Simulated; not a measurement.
# La4O12Mn4, PBE +U: a self-consistent calculation at fixed positions

Program: an electronic-structure code (development build), plane waves with its own PAW datasets. The cell matches entry 1521791 of the Crystallography Open Database, at 1.015 times its volume per atom.

## Input

Lengths are in Å, energies in eV and positions fractional. Keys for the starting density, mixing and convergence are left out.

```yaml
crystal:
  lattice:
    - [0.0, 3.20961407, 8.95411687]
    - [5.55922219, 0.0, 0.0]
    - [0.0, -3.20961407, 4.47705843]
  atoms:
    - { symbol: La, position: [0.25, 0.0, 0.25], spin: 0.0 }
    - { symbol: La, position: [0.75, 0.5, 0.25], spin: 0.0 }
    - { symbol: La, position: [0.25, 0.5, 0.75], spin: 0.0 }
    - { symbol: La, position: [0.75, 0.0, 0.75], spin: 0.0 }
    - { symbol: O, position: [0.25, 0.4552, 0.25], spin: 0.0 }
    - { symbol: O, position: [0.75, 0.9552, 0.25], spin: 0.0 }
    - { symbol: O, position: [0.4776, 0.7724, 0.7948], spin: 0.0 }
    - { symbol: O, position: [0.9776, 0.2724, 0.7948], spin: 0.0 }
    - { symbol: O, position: [0.0224, 0.7724, 0.7052], spin: 0.0 }
    - { symbol: O, position: [0.5224, 0.2724, 0.7052], spin: 0.0 }
    - { symbol: O, position: [0.25, 0.0448, 0.75], spin: 0.0 }
    - { symbol: O, position: [0.75, 0.5448, 0.75], spin: 0.0 }
    - { symbol: O, position: [0.0224, 0.7276, 0.2052], spin: 0.0 }
    - { symbol: O, position: [0.5224, 0.2276, 0.2052], spin: 0.0 }
    - { symbol: O, position: [0.4776, 0.7276, 0.2948], spin: 0.0 }
    - { symbol: O, position: [0.9776, 0.2276, 0.2948], spin: 0.0 }
    - { symbol: Mn, position: [0.0, 0.0, 0.0], spin: 4.5 }
    - { symbol: Mn, position: [0.5, 0.5, 0.0], spin: 4.5 }
    - { symbol: Mn, position: [0.0, 0.5, 0.5], spin: -4.5 }
    - { symbol: Mn, position: [0.5, 0.0, 0.5], spin: -4.5 }
kpoints:
  mp_grid: { grid: [3, 3, 4], shift: [0.0, 0.0, 0.0] }
magnetization:
  spin_polarized: true
scf:
  occupations: { method: fermi_dirac }
hamiltonian:
  pseudopotentials: { kind: paw }
  xc: pbe
  hubbard:
    projectors: all-electron-ortho-atomic
    sites:
      - { species: Mn, l: d, u_eff: 6.09 }
      - { species: O, l: p, u_eff: 6.54 }
total_charge: -2
basis:
  ecutwfc: 420
```

## Result

- Free energy: -47359.0908 eV per cell, -2367.9545 eV per atom (its zero depends on the PAW datasets)
- Energy extrapolated to zero smearing: -47359.0454 eV per cell
- Valence electrons: 178
- k-points at the start of the run: 19 (the crystal's symmetry wasn't imposed)
- Spin: collinear
- Total spin moment of the cell: about -18.1 μB

Electrons near each atom are the smooth valence density's integral over a sphere (radii in Å: La 1.40, O 0.95, Mn 1.40). The spheres may overlap, only waves up to 11 Å⁻¹ are summed, and the values aren't ionic charges. The spin moments are the program's own, from other spheres that don't overlap.

| Atom | Electrons | Spin moment, μB |
|---|---|---|
| La 1 | 8.09 | -0.02 |
| La 2 | 8.09 | -0.02 |
| La 3 | 8.09 | -0.02 |
| La 4 | 8.09 | -0.02 |
| O 5 | 5.86 | 0.00 |
| O 6 | 5.86 | 0.00 |
| O 7 | 5.86 | 0.00 |
| O 8 | 5.86 | 0.00 |
| O 9 | 5.86 | 0.00 |
| O 10 | 5.86 | 0.00 |
| O 11 | 5.86 | 0.00 |
| O 12 | 5.86 | 0.00 |
| O 13 | 5.86 | 0.00 |
| O 14 | 5.86 | 0.00 |
| O 15 | 5.86 | 0.00 |
| O 16 | 5.86 | 0.00 |
| Mn 17 | 15.34 | -3.83 |
| Mn 18 | 15.34 | -3.83 |
| Mn 19 | 15.34 | -3.83 |
| Mn 20 | 15.34 | -3.83 |

Long-wave Fourier components of the smooth valence density, as its integral over the cell times exp(-iG·r), in electrons:

| h k l | d, Å | Re | Im |
|---|---|---|---|
| 1 1 1 | 3.913 | 43.4 | 0.00 |
| 1 -1 1 | 3.913 | 43.4 | 0.00 |
| 2 0 0 | 3.913 | 43.4 | 0.00 |
| 0 2 0 | 2.780 | 34.3 | 0.00 |
| 1 1 -1 | 2.780 | 34.3 | 0.00 |
| 1 -1 -1 | 2.780 | 34.3 | 0.00 |
| 3 1 1 | 2.754 | 36.7 | 0.00 |
| 3 -1 1 | 2.754 | 36.7 | 0.00 |
| 2 0 2 | 2.754 | 36.7 | 0.00 |
| 2 2 1 | 2.361 | -16.7 | 0.00 |
| 2 -2 1 | 2.361 | 16.7 | 0.00 |
| 3 1 0 | 2.361 | 16.7 | 0.00 |
| 3 -1 0 | 2.361 | -16.7 | 0.00 |
| 1 1 2 | 2.361 | 16.7 | 0.00 |

This state isn't known to be the ground state.
